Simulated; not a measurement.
# Sb3Li, RPBE: a self-consistent calculation at fixed positions

Program: an electronic-structure code (development build), plane waves with its own PAW datasets. The cell is a known structure type with other elements put in, at an estimated volume, with no exact symmetry. It was generated, and needn't be a real material.

## Input

Lengths are in Å, energies in eV and positions fractional. Keys for the starting density, mixing and convergence are left out.

```yaml
crystal:
  lattice:
    - [-0.00713656, 3.59035905, 3.47220821]
    - [3.42815853, -0.00780215, 3.4728738]
    - [3.41220017, 3.57506726, 0.00815621]
  atoms:
    - { symbol: Sb, position: [0.00577, 0.002717, 0.004135] }
    - { symbol: Li, position: [0.500575, 0.522203, 0.49539] }
    - { symbol: Sb, position: [0.242547, 0.24547, 0.243723] }
    - { symbol: Sb, position: [0.761746, 0.752785, 0.734166] }
kpoints:
  mp_grid: { grid: [5, 5, 5], shift: [0.5, 0.5, 0.0] }
magnetization:
  spin_polarized: false
scf:
  occupations: { method: fermi_dirac }
  lower_state_search: "off"
hamiltonian:
  pseudopotentials: { kind: paw }
  xc: rpbe
basis:
  ecutwfc: 420
```

## Result

- Free energy: -19683.9959 eV per cell, -4920.9990 eV per atom (its zero depends on the PAW datasets)
- Energy extrapolated to zero smearing: -19683.9618 eV per cell
- Valence electrons: 48
- k-points at the start of the run: 63
- Spin: not polarised

Electrons near each atom are the smooth valence density's integral over a sphere (radii in Å: Sb 1.40, Li 1.40). The spheres may overlap, only waves up to 11 Å⁻¹ are summed, and the values aren't ionic charges.

| Atom | Electrons |
|---|---|
| Sb 1 | 13.12 |
| Li 2 | 2.69 |
| Sb 3 | 13.13 |
| Sb 4 | 13.13 |

Long-wave Fourier components of the smooth valence density, as its integral over the cell times exp(-iG·r), in electrons:

| h k l | d, Å | Re | Im |
|---|---|---|---|
| 0 1 0 | 4.040 | 9.23 | 0.12 |
| 1 0 0 | 4.039 | 10.0 | -0.40 |
| 1 1 1 | 4.029 | 7.52 | -0.67 |
| 0 0 1 | 4.016 | 8.03 | -0.38 |
| 1 0 1 | 3.587 | -8.13 | -1.71 |
| 1 1 0 | 3.468 | -7.93 | -0.66 |
| 0 1 1 | 3.424 | -7.85 | -2.12 |
| 2 1 1 | 2.496 | 23.9 | -0.35 |
| 0 1 -1 | 2.491 | 23.9 | -1.16 |
| 1 -1 0 | 2.485 | 23.9 | -0.20 |
| 1 1 2 | 2.468 | 23.6 | 1.01 |
| 1 2 1 | 2.440 | 23.4 | -0.14 |
| 1 0 -1 | 2.433 | 23.3 | -1.33 |
| 2 0 1 | 2.151 | 3.66 | -0.71 |

This state isn't known to be the ground state.
